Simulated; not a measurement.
# P2Na5, PBE: a self-consistent calculation at fixed positions

Program: an electronic-structure code (development build), plane waves with its own PAW datasets. The cell is a crystal's, with a point defect. It was generated, and needn't be a real material.

## Input

Lengths are in Å, energies in eV and positions fractional. Keys for the starting density, mixing and convergence are left out.

```yaml
crystal:
  lattice:
    - [5.086762, -0.004466, -0.016826]
    - [-2.547249, 4.414439, 0.031591]
    - [-0.029722, 0.047277, 8.91303]
  atoms:
    - { symbol: P, position: [0.340952, 0.709753, 0.217485] }
    - { symbol: P, position: [0.652356, 0.280121, 0.741772] }
    - { symbol: Na, position: [0.044388, 0.042719, 0.768951] }
    - { symbol: Na, position: [0.37664, 0.670268, 0.588129] }
    - { symbol: Na, position: [0.642463, 0.332199, 0.095331] }
    - { symbol: Na, position: [0.349468, 0.706922, 0.938404] }
    - { symbol: Na, position: [0.715676, 0.355518, 0.38915] }
kpoints:
  mp_grid: { grid: [4, 4, 2], shift: [0.5, 0.0, 0.0] }
magnetization:
  spin_polarized: false
scf:
  occupations: { method: gaussian, width: 0.2874 }
  lower_state_search: "off"
hamiltonian:
  pseudopotentials: { kind: paw }
  xc: pbe
total_charge: 1
basis:
  ecutwfc: 420
```

## Result

- Free energy: -8945.8629 eV per cell, -1277.9804 eV per atom (its zero depends on the PAW datasets)
- Energy extrapolated to zero smearing: -8945.6782 eV per cell
- Valence electrons: 54
- k-points at the start of the run: 16
- Spin: not polarised

Electrons near each atom are the smooth valence density's integral over a sphere (radii in Å: P 1.39, Na 1.40). The spheres may overlap, only waves up to 11 Å⁻¹ are summed, and the values aren't ionic charges.

| Atom | Electrons |
|---|---|
| P 1 | 4.04 |
| P 2 | 4.13 |
| Na 3 | 8.29 |
| Na 4 | 8.19 |
| Na 5 | 8.22 |
| Na 6 | 8.34 |
| Na 7 | 8.17 |

Long-wave Fourier components of the smooth valence density, as its integral over the cell times exp(-iG·r), in electrons:

| h k l | d, Å | Re | Im |
|---|---|---|---|
| 0 0 1 | 8.912 | 2.86 | 5.99 |
| 0 0 2 | 4.456 | -0.88 | -0.98 |
| 0 1 0 | 4.412 | -8.07 | -0.73 |
| 1 -1 0 | 4.410 | -11.3 | 0.30 |
| 1 0 0 | 4.404 | -12.5 | -0.29 |
| 0 1 1 | 3.971 | -3.45 | 10.2 |
| 1 -1 -1 | 3.970 | 8.41 | -10.3 |
| 1 0 -1 | 3.949 | -11.5 | -8.70 |
| 1 0 1 | 3.947 | 8.49 | 3.23 |
| 0 1 -1 | 3.938 | 8.19 | -8.71 |
| 1 -1 1 | 3.936 | -9.70 | 7.38 |
| 1 -1 -2 | 3.152 | -11.5 | 4.64 |
| 0 1 2 | 3.152 | -8.82 | 8.65 |
| 1 0 -2 | 3.133 | -9.13 | -7.37 |

This state isn't known to be the ground state.
